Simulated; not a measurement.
# H8Li2B2, r2SCAN: a self-consistent calculation at fixed positions

Program: an electronic-structure code (development build), plane waves with its own PAW datasets. The cell matches entry 1528472 of the Crystallography Open Database, at 0.992 times its volume per atom.

## Input

Lengths are in Å, energies in eV and positions fractional. Keys for the starting density, mixing and convergence are left out.

```yaml
crystal:
  lattice:
    - [-6.43290506, 0.0, 0.0]
    - [0.0, -2.64671343, 2.63918274]
    - [0.0, 2.64671343, 2.63918274]
  atoms:
    - { symbol: H, position: [0.75, 0.19602, 0.7549] }
    - { symbol: H, position: [0.25, 0.7549, 0.19602] }
    - { symbol: Li, position: [0.0, 0.0, 0.0] }
    - { symbol: Li, position: [0.5, 0.0, 0.0] }
    - { symbol: B, position: [0.75, 0.016, 0.48496] }
    - { symbol: B, position: [0.25, 0.48496, 0.016] }
    - { symbol: H, position: [0.90376, 0.82263, 0.47225] }
    - { symbol: H, position: [0.09624, 0.47225, 0.82263] }
    - { symbol: H, position: [0.59624, 0.82263, 0.47225] }
    - { symbol: H, position: [0.40376, 0.47225, 0.82263] }
    - { symbol: H, position: [0.75, 0.2399, 0.25086] }
    - { symbol: H, position: [0.25, 0.25086, 0.2399] }
kpoints:
  mp_grid: { grid: [3, 5, 5], shift: [0.5, 0.0, 0.0] }
magnetization:
  spin_polarized: false
scf:
  occupations: { method: fermi_dirac }
  lower_state_search: "off"
hamiltonian:
  pseudopotentials: { kind: paw }
  xc: r2scan
basis:
  ecutwfc: 500
```

## Result

- Free energy: -855.0228 eV per cell, -71.2519 eV per atom (its zero depends on the PAW datasets)
- Energy extrapolated to zero smearing: -855.0228 eV per cell
- Valence electrons: 20
- k-points at the start of the run: 18
- Spin: not polarised

Electrons near each atom are the smooth valence density's integral over a sphere (radii in Å: H 0.66, Li 1.40, B 1.15). The spheres may overlap, only waves up to 11 Å⁻¹ are summed, and the values aren't ionic charges.

| Atom | Electrons |
|---|---|
| H 1 | 0.80 |
| H 2 | 0.80 |
| Li 3 | 2.81 |
| Li 4 | 2.81 |
| B 5 | 3.65 |
| B 6 | 3.65 |
| H 7 | 0.78 |
| H 8 | 0.78 |
| H 9 | 0.78 |
| H 10 | 0.78 |
| H 11 | 0.80 |
| H 12 | 0.80 |

Long-wave Fourier components of the smooth valence density, as its integral over the cell times exp(-iG·r), in electrons:

| h k l | d, Å | Re | Im |
|---|---|---|---|
| 0 0 1 | 3.738 | 3.55 | -0.81 |
| 0 1 0 | 3.738 | 3.55 | -0.81 |
| 1 0 1 | 3.232 | -0.56 | -4.79 |
| 1 0 -1 | 3.232 | 0.56 | -4.79 |
| 1 1 0 | 3.232 | 0.56 | 4.79 |
| 1 -1 0 | 3.232 | -0.56 | 4.79 |
| 2 0 0 | 3.216 | -1.37 | 0.00 |
| 0 1 -1 | 2.647 | -0.23 | 0.00 |
| 0 1 1 | 2.639 | 0.40 | -2.16 |
| 1 1 -1 | 2.448 | 1.07 | 0.00 |
| 1 -1 1 | 2.448 | -1.07 | 0.00 |
| 2 0 1 | 2.438 | 2.87 | 1.64 |
| 2 0 -1 | 2.438 | 2.87 | -1.64 |
| 2 1 0 | 2.438 | 2.87 | 1.64 |

This state isn't known to be the ground state.
